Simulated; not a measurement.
# Co4Tb2, PBE: a self-consistent calculation at fixed positions

Program: an electronic-structure code (development build), plane waves with its own PAW datasets. The cell matches entry 1525492 of the Crystallography Open Database, at 1.003 times its volume per atom.

## Input

Lengths are in Å, energies in eV and positions fractional. Keys for the starting density, mixing and convergence are left out.

```yaml
crystal:
  lattice:
    - [2.54750111, 1.47080402, 4.17743137]
    - [-2.54750111, 1.47080402, 4.17743137]
    - [0.0, -2.94159804, 4.17743137]
  atoms:
    - { symbol: Co, position: [0.5, 0.5, 0.0], spin: 3, spin_axis: [0.0, -0.57575, 0.81763] }
    - { symbol: Co, position: [0.0, 0.5, 0.5], spin: -3, spin_axis: [0.0, -0.57575, 0.81763] }
    - { symbol: Co, position: [0.5, 0.0, 0.5], spin: 3, spin_axis: [0.0, -0.57575, 0.81763] }
    - { symbol: Co, position: [0.5, 0.5, 0.5], spin: -3, spin_axis: [0.0, -0.57575, 0.81763] }
    - { symbol: Tb, position: [0.125, 0.125, 0.125], spin: 6, spin_axis: [0.0, -0.57575, 0.81763] }
    - { symbol: Tb, position: [0.875, 0.875, 0.875], spin: -6, spin_axis: [0.0, -0.57575, 0.81763] }
kpoints:
  mp_grid: { grid: [4, 4, 4], shift: [0.0, 0.0, 0.0] }
magnetization:
  noncollinear: true
  spin_orbit: false
scf:
  occupations: { method: methfessel_paxton, width: 0.1776 }
hamiltonian:
  pseudopotentials: { kind: paw }
  xc: pbe
basis:
  ecutwfc: 420
```

## Result

- Free energy: -40393.0697 eV per cell, -6732.1783 eV per atom (its zero depends on the PAW datasets)
- Energy extrapolated to zero smearing: -40393.0793 eV per cell
- Valence electrons: 106
- k-points at the start of the run: 24
- Spin: spinor wavefunctions
- Total spin moment of the cell: about (0.0, -2.1, 3.0) μB

Electrons near each atom are the smooth valence density's integral over a sphere (radii in Å: Co 1.39, Tb 1.40). The spheres may overlap, only waves up to 11 Å⁻¹ are summed, and the values aren't ionic charges. The spin moments are the program's own, under a smooth weight round each atom that overlaps its neighbours', so an atom can show some of a neighbour's spin and they needn't add up to the total.

| Atom | Electrons | Spin moment (x, y, z), μB |
|---|---|---|
| Co 1 | 16.72 | 0.00, -0.63, 0.89 |
| Co 2 | 16.72 | 0.00, -0.63, 0.89 |
| Co 3 | 16.72 | 0.00, -0.63, 0.89 |
| Co 4 | 16.72 | 0.00, -0.62, 0.88 |
| Tb 5 | 16.91 | 0.00, -3.21, 4.56 |
| Tb 6 | 16.92 | 0.00, 3.38, -4.79 |

Long-wave Fourier components of the smooth valence density, as its integral over the cell times exp(-iG·r), in electrons:

| h k l | d, Å | Re | Im |
|---|---|---|---|
| 1 1 1 | 4.177 | 8.73 | 0.00 |
| 1 0 0 | 4.162 | -8.74 | 0.00 |
| 0 1 0 | 4.162 | -8.74 | 0.00 |
| 0 0 1 | 4.162 | -8.74 | 0.00 |
| 2 1 1 | 2.555 | -20.0 | 0.00 |
| 1 1 2 | 2.555 | -20.0 | 0.00 |
| 1 2 1 | 2.555 | -20.0 | 0.00 |
| 0 1 -1 | 2.547 | 19.9 | 0.00 |
| 1 -1 0 | 2.547 | 19.9 | 0.00 |
| 1 0 -1 | 2.547 | 19.9 | 0.00 |
| 2 1 2 | 2.179 | -32.4 | 0.00 |
| 2 2 1 | 2.179 | -32.4 | 0.00 |
| 1 2 2 | 2.179 | -32.4 | 0.00 |
| 2 0 1 | 2.175 | -32.4 | 0.00 |

This state isn't known to be the ground state. An open f shell has many self-consistent states, and a run often ends in a higher one.
